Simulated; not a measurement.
# As2LuGe2, r2SCAN: a self-consistent calculation at fixed positions

Program: an electronic-structure code (development build), plane waves with its own PAW datasets. The cell is a known structure type with other elements put in, then strained and with its atoms displaced. It was generated, and needn't be a real material.

## Input

Lengths are in Å, energies in eV and positions fractional. Keys for the starting density, mixing and convergence are left out.

```yaml
crystal:
  lattice:
    - [-0.058036, 4.352708, -0.103907]
    - [4.749691, -0.058036, -0.124309]
    - [2.490262, 2.268066, -4.99926]
  atoms:
    - { symbol: As, position: [0.747068, 0.247006, 0.496034] }
    - { symbol: As, position: [0.258248, 0.761252, 0.503141] }
    - { symbol: Lu, position: [0.000183, 0.983695, 0.000173] }
    - { symbol: Ge, position: [0.37272, 0.359912, 0.255703] }
    - { symbol: Ge, position: [0.625792, 0.630088, 0.755715] }
kpoints:
  mp_grid: { grid: [5, 4, 4], shift: [0.0, 0.0, 0.0] }
magnetization:
  spin_polarized: false
scf:
  occupations: { method: tetrahedron }
  lower_state_search: "off"
hamiltonian:
  pseudopotentials: { kind: paw }
  xc: r2scan
basis:
  ecutwfc: 500
```

## Result

- Free energy: -33077.5165 eV per cell, -6615.5033 eV per atom (its zero depends on the PAW datasets)
- Valence electrons: 83
- k-points at the start of the run: 42
- Spin: not polarised

Electrons near each atom are the smooth valence density's integral over a sphere (radii in Å: As 1.40, Lu 1.40, Ge 1.40). The spheres may overlap, only waves up to 11 Å⁻¹ are summed, and the values aren't ionic charges.

| Atom | Electrons |
|---|---|
| As 1 | 14.21 |
| As 2 | 14.21 |
| Lu 3 | 22.64 |
| Ge 4 | 13.17 |
| Ge 5 | 13.12 |

Long-wave Fourier components of the smooth valence density, as its integral over the cell times exp(-iG·r), in electrons:

| h k l | d, Å | Re | Im |
|---|---|---|---|
| 0 0 1 | 4.875 | -4.34 | -0.09 |
| 0 1 1 | 4.363 | 1.33 | 2.17 |
| 0 1 0 | 4.173 | 5.96 | 1.55 |
| 1 0 1 | 4.046 | 5.14 | 0.43 |
| 1 0 0 | 3.900 | 3.17 | -0.07 |
| 1 -1 0 | 3.250 | 16.8 | -2.59 |
| 1 1 1 | 3.162 | 16.7 | 2.61 |
| 0 1 2 | 2.755 | 30.0 | 1.09 |
| 1 1 2 | 2.747 | 36.2 | 0.85 |
| 1 -1 -1 | 2.706 | 35.6 | -1.51 |
| 1 -1 1 | 2.702 | 33.7 | -1.40 |
| 1 0 2 | 2.667 | 27.0 | -0.88 |
| 0 1 -1 | 2.613 | 28.4 | 2.51 |
| 1 1 0 | 2.567 | 32.0 | 0.76 |

This state isn't known to be the ground state.
